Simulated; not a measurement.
# Cd2Mo4S8, a composed functional: a self-consistent calculation at fixed positions

Program: an electronic-structure code (development build), plane waves with its own PAW datasets. The cell is a crystal's, with a point defect. It was generated, and needn't be a real material.

## Input

Lengths are in Å, energies in eV and positions fractional. Keys for the starting density, mixing and convergence are left out.

```yaml
crystal:
  lattice:
    - [-0.228231, 5.02005, 5.074996]
    - [5.173213, -0.16327, 5.010035]
    - [5.166274, 4.94815, -0.156332]
  atoms:
    - { symbol: Cd, position: [0.621714, 0.625539, 0.645521] }
    - { symbol: Mo, position: [0.110714, 0.634272, 0.610649] }
    - { symbol: Mo, position: [0.63056, 0.607803, 0.127291] }
    - { symbol: Mo, position: [0.629084, 0.131637, 0.617883] }
    - { symbol: S, position: [0.391485, 0.389589, 0.363967] }
    - { symbol: S, position: [0.431371, 0.850037, 0.861508] }
    - { symbol: S, position: [0.390881, 0.382401, 0.830818] }
    - { symbol: S, position: [0.866523, 0.449389, 0.851988] }
    - { symbol: S, position: [0.819861, 0.356112, 0.411548] }
    - { symbol: S, position: [0.856481, 0.856459, 0.862451] }
    - { symbol: S, position: [0.385876, 0.829956, 0.398073] }
    - { symbol: S, position: [0.868986, 0.855643, 0.424945] }
    - { symbol: Mo, position: [0.989305, 0.987275, 0.018335] }
    - { symbol: Cd, position: [0.250923, 0.261812, 0.243432] }
kpoints:
  mp_grid: { grid: [3, 3, 3], shift: [0.5, 0.0, 0.0] }
magnetization:
  spin_polarized: false
scf:
  occupations: { method: methfessel_paxton, width: 0.2788 }
  lower_state_search: "off"
hamiltonian:
  pseudopotentials: { kind: paw }
  xc: { exchange: r2scan, correlation: pbe }
basis:
  ecutwfc: 500
```

## Result

- Free energy: -43651.7701 eV per cell, -3117.9836 eV per atom (its zero depends on the PAW datasets)
- Energy extrapolated to zero smearing: -43651.7688 eV per cell
- Valence electrons: 144
- k-points at the start of the run: 14
- Spin: not polarised

Electrons near each atom are the smooth valence density's integral over a sphere (radii in Å: Cd 1.40, Mo 1.40, S 1.32). The spheres may overlap, only waves up to 11 Å⁻¹ are summed, and the values aren't ionic charges.

| Atom | Electrons |
|---|---|
| Cd 1 | 19.20 |
| Mo 2 | 12.91 |
| Mo 3 | 12.80 |
| Mo 4 | 12.89 |
| S 5 | 5.70 |
| S 6 | 5.63 |
| S 7 | 5.57 |
| S 8 | 5.79 |
| S 9 | 5.74 |
| S 10 | 5.64 |
| S 11 | 5.51 |
| S 12 | 5.79 |
| Mo 13 | 12.33 |
| Cd 14 | 18.90 |

Long-wave Fourier components of the smooth valence density, as its integral over the cell times exp(-iG·r), in electrons:

| h k l | d, Å | Re | Im |
|---|---|---|---|
| 1 0 0 | 6.085 | -12.5 | 8.97 |
| 0 1 0 | 5.992 | -15.0 | 7.51 |
| 0 0 1 | 5.978 | -12.0 | 6.27 |
| 1 1 1 | 5.742 | -1.99 | -1.68 |
| 0 1 1 | 5.276 | -11.1 | -5.58 |
| 1 1 0 | 5.117 | -4.49 | -2.32 |
| 1 0 1 | 5.061 | -10.9 | -7.08 |
| 1 0 -1 | 3.755 | 31.3 | 1.91 |
| 1 -1 0 | 3.739 | 31.5 | -1.76 |
| 0 1 -1 | 3.634 | 30.6 | 1.50 |
| 1 2 1 | 3.596 | 19.1 | 5.75 |
| 1 1 2 | 3.571 | 18.9 | 2.84 |
| 2 1 1 | 3.564 | 19.3 | -2.58 |
| 1 -1 -1 | 3.235 | 17.6 | 20.0 |

This state isn't known to be the ground state.
